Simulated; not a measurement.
# O4Pr2Cd2, PBE +U: a self-consistent calculation at fixed positions

Program: an electronic-structure code (development build), plane waves with its own PAW datasets. The cell is a known structure type with other elements put in, at an estimated volume. It was generated, and needn't be a real material.

## Input

Lengths are in Å, energies in eV and positions fractional. Keys for the starting density, mixing and convergence are left out.

```yaml
crystal:
  lattice:
    - [3.28250179, 5.68544656, 0.0]
    - [-1.6412509, 2.84272328, 0.0]
    - [0.0, -1.89514851, 6.17059821]
  atoms:
    - { symbol: O, position: [0.1115, 0.223, 0.669] }
    - { symbol: O, position: [0.6115, 0.223, 0.669] }
    - { symbol: O, position: [0.3885, 0.777, 0.331] }
    - { symbol: O, position: [0.8885, 0.777, 0.331] }
    - { symbol: Pr, position: [0.25, 0.5, 0.5] }
    - { symbol: Pr, position: [0.75, 0.5, 0.5] }
    - { symbol: Cd, position: [0.0, 0.0, 0.0] }
    - { symbol: Cd, position: [0.5, 0.0, 0.0] }
kpoints:
  mp_grid: { grid: [3, 6, 3], shift: [0.0, 0.5, 0.0] }
magnetization:
  spin_polarized: true
scf:
  occupations: { method: gaussian, width: 0.0707 }
hamiltonian:
  pseudopotentials: { kind: paw }
  xc: pbe
  hubbard:
    projectors: all-electron-ortho-atomic
    sites: [{ species: Pr, l: f, u_eff: 2.44 }]
basis:
  ecutwfc: 420
```

## Result

- Free energy: -32649.9786 eV per cell, -4081.2473 eV per atom (its zero depends on the PAW datasets)
- Energy extrapolated to zero smearing: -32649.9731 eV per cell
- Valence electrons: 90
- k-points at the start of the run: 27 (the crystal's symmetry wasn't imposed)
- Spin: collinear
- Total spin moment of the cell: about 3.1 μB

Electrons near each atom are the smooth valence density's integral over a sphere (radii in Å: O 0.95, Pr 1.40, Cd 1.40). The spheres may overlap, only waves up to 11 Å⁻¹ are summed, and the values aren't ionic charges. The spin moments are the program's own, from other spheres that don't overlap.

| Atom | Electrons | Spin moment, μB |
|---|---|---|
| O 1 | 5.79 | -0.04 |
| O 2 | 5.79 | -0.04 |
| O 3 | 5.79 | -0.04 |
| O 4 | 5.79 | -0.04 |
| Pr 5 | 11.10 | 1.49 |
| Pr 6 | 11.10 | 1.49 |
| Cd 7 | 18.61 | 0.00 |
| Cd 8 | 18.61 | 0.00 |

Long-wave Fourier components of the smooth valence density, as its integral over the cell times exp(-iG·r), in electrons:

| h k l | d, Å | Re | Im |
|---|---|---|---|
| 0 0 1 | 6.171 | 4.18 | 0.00 |
| 0 0 2 | 3.085 | 29.8 | 0.00 |
| 0 1 0 | 2.810 | 18.4 | 0.00 |
| 2 0 0 | 2.810 | 18.4 | 0.00 |
| 2 1 -1 | 2.810 | 18.4 | 0.00 |
| 0 1 -1 | 2.717 | 18.8 | 0.00 |
| 2 0 -1 | 2.717 | 18.7 | 0.00 |
| 2 1 0 | 2.717 | 18.7 | 0.00 |
| 0 1 1 | 2.422 | 42.5 | 0.00 |
| 2 0 1 | 2.422 | 42.5 | 0.00 |
| 2 1 -2 | 2.422 | 42.5 | 0.00 |
| 0 1 -2 | 2.255 | 25.2 | 0.00 |
| 2 0 -2 | 2.255 | 25.3 | 0.00 |
| 2 1 1 | 2.255 | 25.3 | 0.00 |

This state isn't known to be the ground state. An open f shell has many self-consistent states, and a run often ends in a higher one.
